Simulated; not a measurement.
# Si4Cu4Lu4, a composed functional: a self-consistent calculation at fixed positions

Program: an electronic-structure code (development build), plane waves with its own PAW datasets. The cell is a slab in vacuum. It was generated, and needn't be a real material.

## Input

Lengths are in Å, energies in eV and positions fractional. Keys for the starting density, mixing and convergence are left out.

```yaml
crystal:
  lattice:
    - [4.032872, 0.0, 0.0]
    - [0.236105, 6.990928, 0.0]
    - [0.0, 0.0, 23.10908438]
  atoms:
    - { symbol: Si, position: [0.567228, 0.739842, 0.41482597] }
    - { symbol: Si, position: [0.117084, 0.737264, 0.57270183] }
    - { symbol: Si, position: [0.099412, 0.251021, 0.46909109] }
    - { symbol: Si, position: [0.608356, 0.253722, 0.62758353] }
    - { symbol: Cu, position: [0.570432, 0.26533, 0.41965584] }
    - { symbol: Cu, position: [0.060564, 0.259793, 0.56770584] }
    - { symbol: Cu, position: [0.093111, 0.757989, 0.46946583] }
    - { symbol: Cu, position: [0.584197, 0.771178, 0.63217928] }
    - { symbol: Lu, position: [0.079532, 0.004402, 0.36922695] }
    - { symbol: Lu, position: [0.604628, 0.971723, 0.52702864] }
    - { symbol: Lu, position: [0.088023, 0.4977, 0.36782072] }
    - { symbol: Lu, position: [0.59852, 0.506295, 0.52211841] }
kpoints:
  mp_grid: { grid: [5, 3, 1], shift: [0.0, 0.5, 0.0] }
magnetization:
  spin_polarized: false
scf:
  occupations: { method: fermi_dirac, width: 0.1073 }
  lower_state_search: "off"
hamiltonian:
  pseudopotentials: { kind: paw }
  xc: { exchange: { slater: 0.67, rpw86: 0.33 }, correlation: lyp }
efield:
  axis: 3
  dipole_correction: true
  amplitude: 0.026
basis:
  ecutwfc: 420
```

## Result

- Free energy: -86831.9971 eV per cell, -7235.9998 eV per atom (its zero depends on the PAW datasets)
- Energy extrapolated to zero smearing: -86831.8311 eV per cell
- Valence electrons: 192
- k-points at the start of the run: 8
- Spin: not polarised

Electrons near each atom are the smooth valence density's integral over a sphere (radii in Å: Si 1.40, Cu 1.40, Lu 1.40). The spheres may overlap, only waves up to 11 Å⁻¹ are summed, and the values aren't ionic charges.

| Atom | Electrons |
|---|---|
| Si 1 | 3.49 |
| Si 2 | 3.45 |
| Si 3 | 3.62 |
| Si 4 | 2.98 |
| Cu 5 | 18.81 |
| Cu 6 | 18.79 |
| Cu 7 | 18.92 |
| Cu 8 | 18.32 |
| Lu 9 | 22.81 |
| Lu 10 | 22.97 |
| Lu 11 | 22.85 |
| Lu 12 | 23.00 |

Long-wave Fourier components of the smooth valence density, as its integral over the cell times exp(-iG·r), in electrons:

| h k l | d, Å | Re | Im |
|---|---|---|---|
| 0 0 1 | 23.109 | -161 | -18.0 |
| 0 0 2 | 11.555 | 87.3 | 21.8 |
| 0 0 3 | 7.703 | -13.0 | -7.36 |
| 0 1 0 | 6.991 | -0.47 | 3.82 |
| 0 1 1 | 6.691 | -9.74 | 0.61 |
| 0 1 -1 | 6.691 | 11.4 | -4.77 |
| 0 1 2 | 5.981 | 11.2 | -4.61 |
| 0 1 -2 | 5.981 | -14.5 | 2.84 |
| 0 0 4 | 5.777 | -25.3 | -16.9 |
| 0 1 3 | 5.177 | -1.76 | 2.72 |
| 0 1 -3 | 5.177 | 6.41 | -2.63 |
| 0 0 5 | 4.622 | 19.3 | 37.3 |
| 0 1 4 | 4.453 | -13.8 | 7.67 |
| 0 1 -4 | 4.453 | 8.98 | 8.80 |

This state isn't known to be the ground state.
